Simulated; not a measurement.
# O2Cl2Fe2, PBE +U: a self-consistent calculation at fixed positions

Program: an electronic-structure code (development build), plane waves with its own PAW datasets. The cell is a known structure type with other elements put in, at an estimated volume. It was generated, and needn't be a real material.

## Input

Lengths are in Å, energies in eV and positions fractional. Keys for the starting density, mixing and convergence are left out.

```yaml
crystal:
  lattice:
    - [3.719317, 0.0, 0.0]
    - [0.0, 3.301802, 0.0]
    - [0.0, 0.0, 7.903303]
  atoms:
    - { symbol: O, position: [0.75, 0.75, 0.9446] }
    - { symbol: O, position: [0.25, 0.25, 0.0554] }
    - { symbol: Cl, position: [0.25, 0.25, 0.66804] }
    - { symbol: Cl, position: [0.75, 0.75, 0.33196] }
    - { symbol: Fe, position: [0.25, 0.75, 0.88068], spin: 4.0 }
    - { symbol: Fe, position: [0.75, 0.25, 0.11932], spin: -4.0 }
kpoints:
  mp_grid: { grid: [5, 5, 3], shift: [0.0, 0.5, 0.0] }
magnetization:
  spin_polarized: true
scf:
  occupations: { method: fermi_dirac }
hamiltonian:
  pseudopotentials: { kind: paw }
  xc: pbe
  hubbard:
    projectors: all-electron-ortho-atomic
    sites:
      - { species: Fe, l: d, u_eff: 5.72 }
      - { species: O, l: p, u_eff: 2.55 }
    double_counting: amf
basis:
  ecutwfc: 420
```

## Result

- Free energy: -12261.7445 eV per cell, -2043.6241 eV per atom (its zero depends on the PAW datasets)
- Energy extrapolated to zero smearing: -12261.7445 eV per cell
- Valence electrons: 58
- k-points at the start of the run: 38 (the crystal's symmetry wasn't imposed)
- Spin: collinear
- Total spin moment of the cell: about 0.0 μB

Electrons near each atom are the smooth valence density's integral over a sphere (radii in Å: O 0.95, Cl 1.28, Fe 1.40). The spheres may overlap, only waves up to 11 Å⁻¹ are summed, and the values aren't ionic charges. The spin moments are the program's own, from other spheres that don't overlap.

| Atom | Electrons | Spin moment, μB |
|---|---|---|
| O 1 | 5.70 | 0.01 |
| O 2 | 5.70 | -0.01 |
| Cl 3 | 6.23 | 0.04 |
| Cl 4 | 6.23 | -0.04 |
| Fe 5 | 15.76 | 0.72 |
| Fe 6 | 15.76 | -0.72 |

Long-wave Fourier components of the smooth valence density, as its integral over the cell times exp(-iG·r), in electrons:

| h k l | d, Å | Re | Im |
|---|---|---|---|
| 0 0 1 | 7.903 | 26.5 | 0.00 |
| 0 0 2 | 3.952 | 4.70 | 0.00 |
| 1 0 1 | 3.365 | 19.9 | 0.00 |
| 1 0 -1 | 3.365 | -19.9 | 0.00 |
| 0 1 1 | 3.047 | -12.1 | 0.00 |
| 0 1 -1 | 3.047 | 12.1 | 0.00 |
| 1 0 2 | 2.708 | 10.7 | 0.00 |
| 1 0 -2 | 2.708 | -10.8 | 0.00 |
| 0 0 3 | 2.634 | -3.27 | 0.00 |
| 0 1 2 | 2.534 | -29.6 | 0.00 |
| 0 1 -2 | 2.534 | 29.6 | 0.00 |
| 1 1 0 | 2.469 | 7.21 | 0.00 |
| 1 -1 0 | 2.469 | -7.16 | 0.00 |
| 1 1 1 | 2.357 | 9.30 | 0.00 |

This state isn't known to be the ground state.
